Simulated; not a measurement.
# HgAs2O6OsF6K, PBE: a self-consistent calculation at fixed positions

Program: an electronic-structure code (development build), plane waves with its own PAW datasets. The cell is a stack of two films. It was generated, and needn't be a real material.

## Input

Lengths are in Å, energies in eV and positions fractional. Keys for the starting density, mixing and convergence are left out.

```yaml
crystal:
  lattice:
    - [4.994169, 0.03155, 0.070692]
    - [-1.905496, -6.487574, -0.034336]
    - [0.110538, 0.009413, 7.91038]
  atoms:
    - { symbol: Hg, position: [0.102034, 0.810587, 0.392584] }
    - { symbol: As, position: [0.678193, 0.958627, 0.050311] }
    - { symbol: As, position: [0.823828, 0.236715, 0.328082] }
    - { symbol: O, position: [0.575318, 0.97377, 0.274507] }
    - { symbol: O, position: [0.37834, 0.713499, 0.01868] }
    - { symbol: O, position: [0.935004, 0.824646, 0.115687] }
    - { symbol: O, position: [0.12977, 0.469839, 0.362302] }
    - { symbol: O, position: [0.93041, 0.218424, 0.100122] }
    - { symbol: O, position: [0.573112, 0.367142, 0.25615] }
    - { symbol: Os, position: [0.982431, 0.576812, 0.714635] }
    - { symbol: F, position: [0.084751, 0.321667, 0.676942] }
    - { symbol: F, position: [0.775934, 0.485957, 0.901036] }
    - { symbol: F, position: [0.700408, 0.522079, 0.561] }
    - { symbol: F, position: [0.877511, 0.820655, 0.74875] }
    - { symbol: F, position: [0.193114, 0.656715, 0.524926] }
    - { symbol: F, position: [0.263364, 0.622468, 0.868011] }
    - { symbol: K, position: [0.483894, 0.073751, 0.71644] }
kpoints:
  mp_grid: { grid: [4, 3, 3], shift: [0.0, 0.5, 0.0] }
magnetization:
  spin_polarized: false
scf:
  occupations: { method: fermi_dirac }
  lower_state_search: "off"
hamiltonian:
  pseudopotentials: { kind: paw }
  xc: pbe
basis:
  ecutwfc: 420
```

## Result

- Free energy: -44676.5462 eV per cell, -2628.0321 eV per atom (its zero depends on the PAW datasets)
- Energy extrapolated to zero smearing: -44676.3234 eV per cell
- Valence electrons: 153
- k-points at the start of the run: 19
- Spin: not polarised

Electrons near each atom are the smooth valence density's integral over a sphere (radii in Å: Hg 1.40, As 1.40, O 0.95, Os 1.40, F 0.96, K 1.40). The spheres may overlap, only waves up to 11 Å⁻¹ are summed, and the values aren't ionic charges.

| Atom | Electrons |
|---|---|
| Hg 1 | 19.41 |
| As 2 | 15.00 |
| As 3 | 14.98 |
| O 4 | 5.70 |
| O 5 | 5.67 |
| O 6 | 5.52 |
| O 7 | 5.53 |
| O 8 | 5.62 |
| O 9 | 5.44 |
| Os 10 | 16.54 |
| F 11 | 6.71 |
| F 12 | 6.77 |
| F 13 | 6.76 |
| F 14 | 6.75 |
| F 15 | 7.22 |
| F 16 | 6.93 |
| K 17 | 7.81 |

Long-wave Fourier components of the smooth valence density, as its integral over the cell times exp(-iG·r), in electrons:

| h k l | d, Å | Re | Im |
|---|---|---|---|
| 0 0 1 | 7.908 | -8.52 | -4.91 |
| 0 1 0 | 6.475 | -7.95 | 20.4 |
| 0 1 -1 | 5.015 | 24.9 | 23.1 |
| 0 1 1 | 5.005 | 2.99 | -22.1 |
| 1 0 0 | 4.782 | 29.5 | 16.2 |
| 1 -1 0 | 4.518 | -39.6 | -0.21 |
| 1 0 1 | 4.140 | -9.69 | 20.6 |
| 1 0 -1 | 4.045 | -25.8 | 11.7 |
| 1 -1 1 | 3.968 | 19.6 | 26.5 |
| 0 0 2 | 3.954 | -11.5 | 6.39 |
| 1 -1 -1 | 3.879 | -0.40 | 19.7 |
| 1 1 0 | 3.407 | 4.54 | 20.3 |
| 0 1 -2 | 3.378 | 6.39 | 24.8 |
| 0 1 2 | 3.371 | -2.78 | 10.4 |

This state isn't known to be the ground state.
